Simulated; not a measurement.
# Ba2YbReI6, a composed functional: a self-consistent calculation at fixed positions

Program: an electronic-structure code (development build), plane waves with its own PAW datasets. The cell is a slab in vacuum. It was generated, and needn't be a real material.

## Input

Lengths are in Å, energies in eV and positions fractional. Keys for the starting density, mixing and convergence are left out.

```yaml
crystal:
  lattice:
    - [7.704146, 0.0, 0.0]
    - [3.861635, -6.672101, 0.0]
    - [0.0, 0.0, 17.979042]
  atoms:
    - { symbol: Ba, position: [0.300339, 0.287692, 0.046215] }
    - { symbol: Ba, position: [0.964367, 0.944043, 0.219267] }
    - { symbol: Yb, position: [0.618573, 0.621848, 0.122113] }
    - { symbol: Re, position: [0.273113, 0.299477, 0.307769] }
    - { symbol: I, position: [0.297975, 0.791898, 0.043382] }
    - { symbol: I, position: [0.79763, 0.293174, 0.046103] }
    - { symbol: I, position: [0.977147, 0.463242, 0.214777] }
    - { symbol: I, position: [0.454273, 0.937163, 0.21881] }
    - { symbol: I, position: [0.450606, 0.46868, 0.220108] }
    - { symbol: I, position: [0.786259, 0.773439, 0.04782] }
kpoints:
  mp_grid: { grid: [3, 3, 1], shift: [0.5, 0.0, 0.0] }
magnetization:
  spin_polarized: false
scf:
  occupations: { method: fermi_dirac }
  lower_state_search: "off"
hamiltonian:
  pseudopotentials: { kind: paw }
  xc: { exchange: { b88: 0.37, rpw86: 0.63 }, correlation: lyp }
basis:
  ecutwfc: 420
```

## Result

- Free energy: -82035.2666 eV per cell, -8203.5267 eV per atom (its zero depends on the PAW datasets)
- Energy extrapolated to zero smearing: -82035.0665 eV per cell
- Valence electrons: 161
- k-points at the start of the run: 5
- Spin: not polarised

Electrons near each atom are the smooth valence density's integral over a sphere (radii in Å: Ba 1.40, Yb 1.40, Re 1.40, I 1.40). The spheres may overlap, only waves up to 11 Å⁻¹ are summed, and the values aren't ionic charges.

| Atom | Electrons |
|---|---|
| Ba 1 | 7.26 |
| Ba 2 | 7.26 |
| Yb 3 | 22.73 |
| Re 4 | 13.38 |
| I 5 | 15.26 |
| I 6 | 15.25 |
| I 7 | 15.24 |
| I 8 | 15.21 |
| I 9 | 15.21 |
| I 10 | 15.29 |

Long-wave Fourier components of the smooth valence density, as its integral over the cell times exp(-iG·r), in electrons:

| h k l | d, Å | Re | Im |
|---|---|---|---|
| 0 0 1 | 17.979 | 80.9 | -106 |
| 0 0 2 | 8.989 | -14.1 | -66.0 |
| 1 1 0 | 6.676 | -11.7 | -26.5 |
| 0 1 0 | 6.672 | -28.0 | 12.4 |
| 1 0 0 | 6.668 | -23.4 | 4.38 |
| 1 1 1 | 6.259 | -6.35 | -9.89 |
| 1 1 -1 | 6.259 | 23.4 | -40.0 |
| 0 1 1 | 6.255 | -8.38 | 45.8 |
| 0 1 -1 | 6.255 | -14.0 | 0.16 |
| 1 0 1 | 6.252 | -14.8 | 40.5 |
| 1 0 -1 | 6.252 | -6.19 | 2.55 |
| 0 0 3 | 5.993 | 1.30 | -6.96 |
| 1 1 2 | 5.360 | -10.7 | -14.8 |
| 1 1 -2 | 5.360 | 47.8 | 0.17 |

This state isn't known to be the ground state.
